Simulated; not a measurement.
# Ta2I4O2, a composed functional: a self-consistent calculation at fixed positions

Program: an electronic-structure code (development build), plane waves with its own PAW datasets. The cell matches entry 2004011 of the Crystallography Open Database, at 0.978 times its volume per atom. It carries a charge of +2 e.

## Input

Lengths are in Å, energies in eV and positions fractional. Keys for the starting density, mixing and convergence are left out.

```yaml
crystal:
  lattice:
    - [0.0, 3.83374, 0.0]
    - [7.59493, -1.91687, 0.0]
    - [1.960509, 0.0, -7.146797]
  atoms:
    - { symbol: Ta, position: [0.00031, 0.00062, 0.7074] }
    - { symbol: Ta, position: [0.99969, 0.99938, 0.2926] }
    - { symbol: I, position: [0.12782, 0.25564, 0.9322] }
    - { symbol: I, position: [0.87218, 0.74436, 0.0678] }
    - { symbol: I, position: [0.15473, 0.30946, 0.4143] }
    - { symbol: I, position: [0.84527, 0.69054, 0.5857] }
    - { symbol: O, position: [0.4977, 0.9954, 0.707] }
    - { symbol: O, position: [0.5023, 0.0046, 0.293] }
kpoints:
  mp_grid: { grid: [5, 3, 3], shift: [0.0, 0.0, 0.0] }
magnetization:
  spin_polarized: false
scf:
  occupations: { method: fermi_dirac, width: 0.0223 }
  lower_state_search: "off"
hamiltonian:
  pseudopotentials: { kind: paw }
  xc: { exchange: r2scan, correlation: pbesol }
total_charge: 2
basis:
  ecutwfc: 500
```

## Result

- Free energy: -51226.3958 eV per cell, -6403.2995 eV per atom (its zero depends on the PAW datasets)
- Energy extrapolated to zero smearing: -51226.3908 eV per cell
- Valence electrons: 104
- k-points at the start of the run: 23
- Spin: not polarised

Electrons near each atom are the smooth valence density's integral over a sphere (radii in Å: Ta 1.40, I 1.40, O 0.95). The spheres may overlap, only waves up to 11 Å⁻¹ are summed, and the values aren't ionic charges.

| Atom | Electrons |
|---|---|
| Ta 1 | 11.27 |
| Ta 2 | 11.27 |
| I 3 | 14.99 |
| I 4 | 14.99 |
| I 5 | 15.05 |
| I 6 | 15.05 |
| O 7 | 5.81 |
| O 8 | 5.81 |

Long-wave Fourier components of the smooth valence density, as the integral over the cell of the density times exp(-iG·r), in electrons:

| h k l | d, Å | Re | Im |
|---|---|---|---|
| 0 1 0 | 7.324 | 21.6 | 0.00 |
| 0 0 1 | 7.147 | -7.28 | 0.00 |
| 0 1 1 | 5.964 | -2.46 | 0.00 |
| 0 1 -1 | 4.549 | 1.63 | 0.00 |
| 1 0 0 | 3.709 | 35.2 | 0.00 |
| 1 -1 0 | 3.709 | 35.2 | 0.00 |
| 0 2 1 | 3.678 | -6.15 | 0.00 |
| 0 2 0 | 3.662 | -15.3 | 0.00 |
| 0 1 2 | 3.610 | 10.5 | 0.00 |
| 0 0 2 | 3.573 | 4.71 | 0.00 |
| 1 0 1 | 3.386 | -0.59 | 0.00 |
| 1 -1 -1 | 3.386 | -0.59 | 0.00 |
| 1 0 -1 | 3.205 | 4.47 | 0.00 |
| 1 -1 1 | 3.205 | 4.47 | 0.00 |

This state isn't known to be the ground state.
